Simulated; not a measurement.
# Ni2ScSn, PBE0: a self-consistent calculation at fixed positions

Program: an electronic-structure code (development build), plane waves with its own PAW datasets. The cell is a known structure type with other elements put in, at an estimated volume. It was generated, and needn't be a real material.

## Input

Lengths are in Å, energies in eV and positions fractional. Keys for the starting density, mixing and convergence are left out.

```yaml
crystal:
  lattice:
    - [0.0, 3.188072, 3.188072]
    - [3.188072, 0.0, 3.188072]
    - [3.188072, 3.188072, 0.0]
  atoms:
    - { symbol: Ni, position: [0.25, 0.25, 0.25] }
    - { symbol: Ni, position: [0.75, 0.75, 0.75] }
    - { symbol: Sc, position: [0.0, 0.0, 0.0] }
    - { symbol: Sn, position: [0.5, 0.5, 0.5] }
kpoints:
  mp_grid: { grid: [3, 3, 3], shift: [0, 0, 0] }
magnetization:
  spin_polarized: false
scf:
  occupations: { method: fermi_dirac, width: 0.0221 }
hamiltonian:
  pseudopotentials: { kind: paw }
  xc: pbe0
basis:
  ecutwfc: 420
```

## Result

The hybrid ran on the mesh above. Its free energy and density were then corrected to a 5×5×5 mesh, by adding the change that a PBE run showed between the two meshes.

- Free energy: -19841.6330 eV per cell, -4960.4082 eV per atom (its zero depends on the PAW datasets)
- Valence electrons: 61
- k-points at the start of the run: 4
- Spin: not polarised

Electrons near each atom are the smooth valence density's integral over a sphere (radii in Å: Ni 1.38, Sc 1.40, Sn 1.40). The spheres may overlap, only waves up to 11 Å⁻¹ are summed, and the values aren't ionic charges.

| Atom | Electrons |
|---|---|
| Ni 1 | 17.68 |
| Ni 2 | 17.68 |
| Sc 3 | 9.52 |
| Sn 4 | 12.34 |

Long-wave Fourier components of the smooth valence density, as its integral over the cell times exp(-iG·r), in electrons:

| h k l | d, Å | Re | Im |
|---|---|---|---|
| 1 1 1 | 3.681 | -2.22 | 0.00 |
| 0 1 0 | 3.681 | -2.22 | 0.00 |
| 1 0 0 | 3.681 | -2.22 | 0.00 |
| 0 0 1 | 3.681 | -2.22 | 0.00 |
| 0 1 1 | 3.188 | -13.1 | 0.00 |
| 1 0 1 | 3.188 | -13.1 | 0.00 |
| 1 1 0 | 3.188 | -13.1 | 0.00 |
| 1 1 2 | 2.254 | 33.8 | 0.00 |
| 1 -1 0 | 2.254 | 33.8 | 0.00 |
| 0 1 -1 | 2.254 | 33.8 | 0.00 |
| 1 0 -1 | 2.254 | 33.8 | 0.00 |
| 1 2 1 | 2.254 | 33.8 | 0.00 |
| 2 1 1 | 2.254 | 33.8 | 0.00 |
| 0 1 2 | 1.923 | -1.12 | 0.00 |

This state isn't known to be the ground state.
